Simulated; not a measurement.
# Sn2Cl6Cs2, a composed functional: a self-consistent calculation at fixed positions

Program: an electronic-structure code (development build), plane waves with its own PAW datasets. The cell is a known structure type with other elements put in, then strained and with its atoms displaced. It was generated, and needn't be a real material.

## Input

Lengths are in Å, energies in eV and positions fractional. Keys for the starting density, mixing and convergence are left out.

```yaml
crystal:
  lattice:
    - [8.231006, 0.140618, 0.021663]
    - [0.122187, 6.896276, 0.058532]
    - [-1.666296, 0.01821, 5.572786]
  atoms:
    - { symbol: Sn, position: [0.06024, 0.237985, 0.037206] }
    - { symbol: Sn, position: [0.887566, 0.733339, 0.908456] }
    - { symbol: Cl, position: [0.121099, 0.265888, 0.660039] }
    - { symbol: Cl, position: [0.903039, 0.761711, 0.357024] }
    - { symbol: Cl, position: [0.308667, 0.036707, 0.146247] }
    - { symbol: Cl, position: [0.692327, 0.483414, 0.839619] }
    - { symbol: Cl, position: [0.658909, 0.981951, 0.845932] }
    - { symbol: Cl, position: [0.311757, 0.488696, 0.183215] }
    - { symbol: Cs, position: [0.72781, 0.266985, 0.33108] }
    - { symbol: Cs, position: [0.286675, 0.757247, 0.67819] }
kpoints:
  mp_grid: { grid: [3, 3, 3], shift: [0.0, 0.0, 0.0] }
magnetization:
  spin_polarized: false
scf:
  occupations: { method: fermi_dirac, width: 0.0107 }
  lower_state_search: "off"
hamiltonian:
  pseudopotentials: { kind: paw }
  xc: { exchange: { slater: 0.38, pbe: 0.62 }, correlation: pbe }
basis:
  ecutwfc: 420
```

## Result

- Free energy: -29430.2645 eV per cell, -2943.0264 eV per atom (its zero depends on the PAW datasets)
- Energy extrapolated to zero smearing: -29430.2645 eV per cell
- Valence electrons: 88
- k-points at the start of the run: 14
- Spin: not polarised

Electrons near each atom are the smooth valence density's integral over a sphere (radii in Å: Sn 1.40, Cl 1.28, Cs 1.40). The spheres may overlap, only waves up to 11 Å⁻¹ are summed, and the values aren't ionic charges.

| Atom | Electrons |
|---|---|
| Sn 1 | 12.21 |
| Sn 2 | 12.21 |
| Cl 3 | 6.23 |
| Cl 4 | 6.19 |
| Cl 5 | 6.25 |
| Cl 6 | 6.26 |
| Cl 7 | 6.21 |
| Cl 8 | 6.17 |
| Cs 9 | 6.70 |
| Cs 10 | 6.69 |

Long-wave Fourier components of the smooth valence density, as the integral over the cell of the density times exp(-iG·r), in electrons:

| h k l | d, Å | Re | Im |
|---|---|---|---|
| 1 0 0 | 7.888 | 17.9 | 2.24 |
| 0 1 0 | 6.893 | -1.12 | -1.75 |
| 0 0 1 | 5.577 | 20.5 | 3.77 |
| 1 0 -1 | 5.322 | 14.3 | 1.05 |
| 1 1 0 | 5.291 | -9.22 | -3.13 |
| 1 -1 0 | 5.095 | 7.12 | -0.31 |
| 0 1 1 | 4.371 | -8.96 | -2.59 |
| 0 1 -1 | 4.300 | 11.1 | -2.22 |
| 1 1 -1 | 4.232 | -14.7 | -0.26 |
| 1 -1 -1 | 4.193 | 10.8 | 1.39 |
| 1 0 1 | 4.044 | 1.64 | 2.65 |
| 2 0 0 | 3.944 | -10.4 | 2.63 |
| 2 0 -1 | 3.764 | -4.77 | 0.70 |
| 1 1 1 | 3.537 | -7.81 | -8.24 |

This state isn't known to be the ground state.
